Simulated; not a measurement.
# O6Te2Mo, r2SCAN: a self-consistent calculation at fixed positions

Program: an electronic-structure code (development build), plane waves with its own PAW datasets. The cell is a known structure type with other elements put in, then strained and with its atoms displaced. It was generated, and needn't be a real material.

## Input

Lengths are in Å, energies in eV and positions fractional. Keys for the starting density, mixing and convergence are left out.

```yaml
crystal:
  lattice:
    - [-0.044091, 4.118805, 0.04449]
    - [4.105298, -0.044091, 0.017574]
    - [1.996241, 1.950368, -8.076931]
  atoms:
    - { symbol: O, position: [0.314189, 0.307917, 0.880138] }
    - { symbol: O, position: [0.692448, 0.189734, 0.122531] }
    - { symbol: O, position: [0.808406, 0.80677, 0.885447] }
    - { symbol: O, position: [0.193865, 0.685234, 0.122584] }
    - { symbol: O, position: [0.749558, 0.245517, 0.50031] }
    - { symbol: O, position: [0.243034, 0.754897, 0.502576] }
    - { symbol: Te, position: [0.176894, 0.177045, 0.653718] }
    - { symbol: Te, position: [0.820922, 0.830891, 0.344066] }
    - { symbol: Mo, position: [0.504692, 0.496249, 0.001705] }
kpoints:
  mp_grid: { grid: [5, 5, 3], shift: [0.5, 0.5, 0.5] }
magnetization:
  spin_polarized: false
scf:
  occupations: { method: fermi_dirac, width: 0.0589 }
  lower_state_search: "off"
hamiltonian:
  pseudopotentials: { kind: paw }
  xc: r2scan
basis:
  ecutwfc: 500
```

## Result

- Free energy: -22361.3688 eV per cell, -2484.5965 eV per atom (its zero depends on the PAW datasets)
- Energy extrapolated to zero smearing: -22361.3471 eV per cell
- Valence electrons: 82
- k-points at the start of the run: 38
- Spin: not polarised

Electrons near each atom are the smooth valence density's integral over a sphere (radii in Å: O 0.95, Te 1.40, Mo 1.40). The spheres may overlap, only waves up to 11 Å⁻¹ are summed, and the values aren't ionic charges.

| Atom | Electrons |
|---|---|
| O 1 | 5.80 |
| O 2 | 5.78 |
| O 3 | 5.78 |
| O 4 | 5.74 |
| O 5 | 5.52 |
| O 6 | 5.52 |
| Te 7 | 13.66 |
| Te 8 | 13.65 |
| Mo 9 | 14.66 |

Long-wave Fourier components of the smooth valence density, as its integral over the cell times exp(-iG·r), in electrons:

| h k l | d, Å | Re | Im |
|---|---|---|---|
| 0 0 1 | 8.106 | 1.63 | -0.44 |
| 0 0 2 | 4.053 | 12.8 | -0.56 |
| 1 0 0 | 4.011 | 0.39 | 0.39 |
| 0 1 0 | 3.987 | 1.13 | -0.51 |
| 0 1 1 | 3.971 | 0.75 | -0.18 |
| 1 0 1 | 3.970 | 1.53 | 0.54 |
| 1 0 -1 | 3.310 | -28.2 | 0.40 |
| 0 1 -1 | 3.283 | -28.1 | 0.38 |
| 0 1 2 | 3.255 | -27.1 | 0.56 |
| 1 0 2 | 3.241 | -27.4 | 0.17 |
| 1 -1 0 | 2.939 | 16.6 | 0.07 |
| 1 1 1 | 2.876 | 16.1 | -0.54 |
| 1 -1 -1 | 2.771 | 5.03 | -11.8 |
| 1 -1 1 | 2.755 | 6.59 | 10.9 |

This state isn't known to be the ground state.
